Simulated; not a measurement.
# O3PbTi, r2SCAN +U with spin-orbit coupling: a self-consistent calculation at fixed positions

Program: an electronic-structure code (development build), plane waves with its own PAW datasets. The cell is strained, with displaced atoms. It was generated, and needn't be a real material.

## Input

Lengths are in Å, energies in eV and positions fractional. Keys for the starting density, mixing and convergence are left out.

```yaml
crystal:
  lattice:
    - [3.93234797, -0.02148323, 0.00580192]
    - [-0.02148323, 4.01422694, -0.02161617]
    - [0.00614508, -0.02289468, 4.23872937]
  atoms:
    - { symbol: O, position: [0.50628607, 0.99412922, 0.61127719] }
    - { symbol: O, position: [0.00091937, 0.50792628, 0.60990382] }
    - { symbol: O, position: [0.50541885, 0.50285897, 0.13928853] }
    - { symbol: Pb, position: [0.99990579, 0.00150688, 0.00374145] }
    - { symbol: Ti, position: [0.49997074, 0.49667761, 0.52573581], spin: 1, spin_axis: [0.00145, -0.0054, 0.99998] }
kpoints:
  mp_grid: { grid: [5, 5, 4], shift: [0.0, 0.5, 0.0] }
magnetization:
  noncollinear: true
  spin_orbit: true
scf:
  occupations: { method: cold, width: 0.0197 }
hamiltonian:
  pseudopotentials: { kind: paw_fr }
  xc: r2scan
  hubbard:
    projectors: all-electron-ortho-atomic
    sites: [{ species: Ti, l: d, u_eff: 4.92 }]
basis:
  ecutwfc: 500
```

## Result

- Free energy: -16096.8826 eV per cell, -3219.3765 eV per atom (its zero depends on the PAW datasets)
- Energy extrapolated to zero smearing: -16096.8826 eV per cell
- Valence electrons: 44
- k-points at the start of the run: 100
- Spin: spinor wavefunctions, with every site's spin moment under 0.01 μB

Electrons near each atom are the smooth valence density's integral over a sphere (radii in Å: O 0.95, Pb 1.40, Ti 1.40). The spheres may overlap, only waves up to 11 Å⁻¹ are summed, and the values aren't ionic charges.

| Atom | Electrons |
|---|---|
| O 1 | 5.72 |
| O 2 | 5.74 |
| O 3 | 5.83 |
| Pb 4 | 11.78 |
| Ti 5 | 12.14 |

Eigenvalues of the Hubbard occupation matrices (spin and orbital together):

- Ti 5 3d: 0.11 0.11 0.19 0.19 0.19 0.19 0.25 0.25 0.31 0.31

Long-wave Fourier components of the smooth valence density, as the integral over the cell of the density times exp(-iG·r), in electrons:

| h k l | d, Å | Re | Im |
|---|---|---|---|
| 0 0 1 | 4.239 | -3.70 | 3.86 |
| 0 1 0 | 4.014 | -4.25 | 0.28 |
| 1 0 0 | 3.932 | -4.24 | 0.35 |
| 0 1 -1 | 2.930 | 11.5 | -2.35 |
| 0 1 1 | 2.899 | 11.0 | 1.97 |
| 1 0 1 | 2.887 | 11.1 | 2.08 |
| 1 0 -1 | 2.879 | 11.0 | -2.11 |
| 1 -1 0 | 2.824 | 9.36 | 0.01 |
| 1 1 0 | 2.794 | 9.25 | 0.10 |
| 1 -1 1 | 2.361 | 7.93 | -6.89 |
| 1 -1 -1 | 2.340 | 8.05 | 6.92 |
| 1 1 -1 | 2.339 | 8.24 | 6.41 |
| 1 1 1 | 2.327 | 7.57 | -7.29 |
| 0 0 2 | 2.119 | 10.1 | -11.6 |

This state isn't known to be the ground state.
